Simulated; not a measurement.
# Pb4Al4Ba2, PBE: a self-consistent calculation at fixed positions

Program: an electronic-structure code (development build), plane waves with its own PAW datasets. The cell is a known structure type with other elements put in, at an estimated volume. It was generated, and needn't be a real material.

## Input

Lengths are in Å, energies in eV and positions fractional. Keys for the starting density, mixing and convergence are left out.

```yaml
crystal:
  lattice:
    - [5.014978, 0.0, 0.0]
    - [0.0, 5.014978, 0.0]
    - [0.0, 0.0, 12.146278]
  atoms:
    - { symbol: Pb, position: [0.0, 0.5, 0.867] }
    - { symbol: Pb, position: [0.5, 0.0, 0.133] }
    - { symbol: Al, position: [0.0, 0.0, 0.0] }
    - { symbol: Al, position: [0.5, 0.5, 0.0] }
    - { symbol: Al, position: [0.0, 0.5, 0.631] }
    - { symbol: Al, position: [0.5, 0.0, 0.369] }
    - { symbol: Ba, position: [0.0, 0.5, 0.253] }
    - { symbol: Ba, position: [0.5, 0.0, 0.747] }
    - { symbol: Pb, position: [0.0, 0.0, 0.5] }
    - { symbol: Pb, position: [0.5, 0.5, 0.5] }
kpoints:
  mp_grid: { grid: [4, 4, 2], shift: [0.5, 0.5, 0.5] }
magnetization:
  spin_polarized: false
scf:
  occupations: { method: fermi_dirac, width: 0.0319 }
  lower_state_search: "off"
hamiltonian:
  pseudopotentials: { kind: paw }
  xc: pbe
basis:
  ecutwfc: 420
```

## Result

- Free energy: -61676.0445 eV per cell, -6167.6044 eV per atom (its zero depends on the PAW datasets)
- Energy extrapolated to zero smearing: -61676.0277 eV per cell
- Valence electrons: 88
- k-points at the start of the run: 3
- Spin: not polarised

Electrons near each atom are the smooth valence density's integral over a sphere (radii in Å: Pb 1.40, Al 1.40, Ba 1.40). The spheres may overlap, only waves up to 11 Å⁻¹ are summed, and the values aren't ionic charges.

| Atom | Electrons |
|---|---|
| Pb 1 | 12.13 |
| Pb 2 | 12.13 |
| Al 3 | 1.79 |
| Al 4 | 1.79 |
| Al 5 | 1.91 |
| Al 6 | 1.91 |
| Ba 7 | 7.34 |
| Ba 8 | 7.34 |
| Pb 9 | 12.10 |
| Pb 10 | 12.10 |

Long-wave Fourier components of the smooth valence density, as its integral over the cell times exp(-iG·r), in electrons:

| h k l | d, Å | Re | Im |
|---|---|---|---|
| 0 0 1 | 12.146 | -7.43 | 0.00 |
| 0 0 2 | 6.073 | 10.3 | 0.00 |
| 0 1 1 | 4.635 | 0.00 | -5.88 |
| 0 1 -1 | 4.635 | 0.00 | 5.88 |
| 1 0 1 | 4.635 | 0.00 | 5.88 |
| 1 0 -1 | 4.635 | 0.00 | -5.88 |
| 0 0 3 | 4.049 | -30.1 | 0.00 |
| 0 1 2 | 3.867 | 0.00 | -16.9 |
| 0 1 -2 | 3.867 | 0.00 | 16.9 |
| 1 0 2 | 3.867 | 0.00 | 16.9 |
| 1 0 -2 | 3.867 | 0.00 | -16.9 |
| 1 1 0 | 3.546 | -8.76 | 0.00 |
| 1 -1 0 | 3.546 | -8.76 | 0.00 |
| 1 1 1 | 3.404 | -25.6 | 0.00 |

This state isn't known to be the ground state.
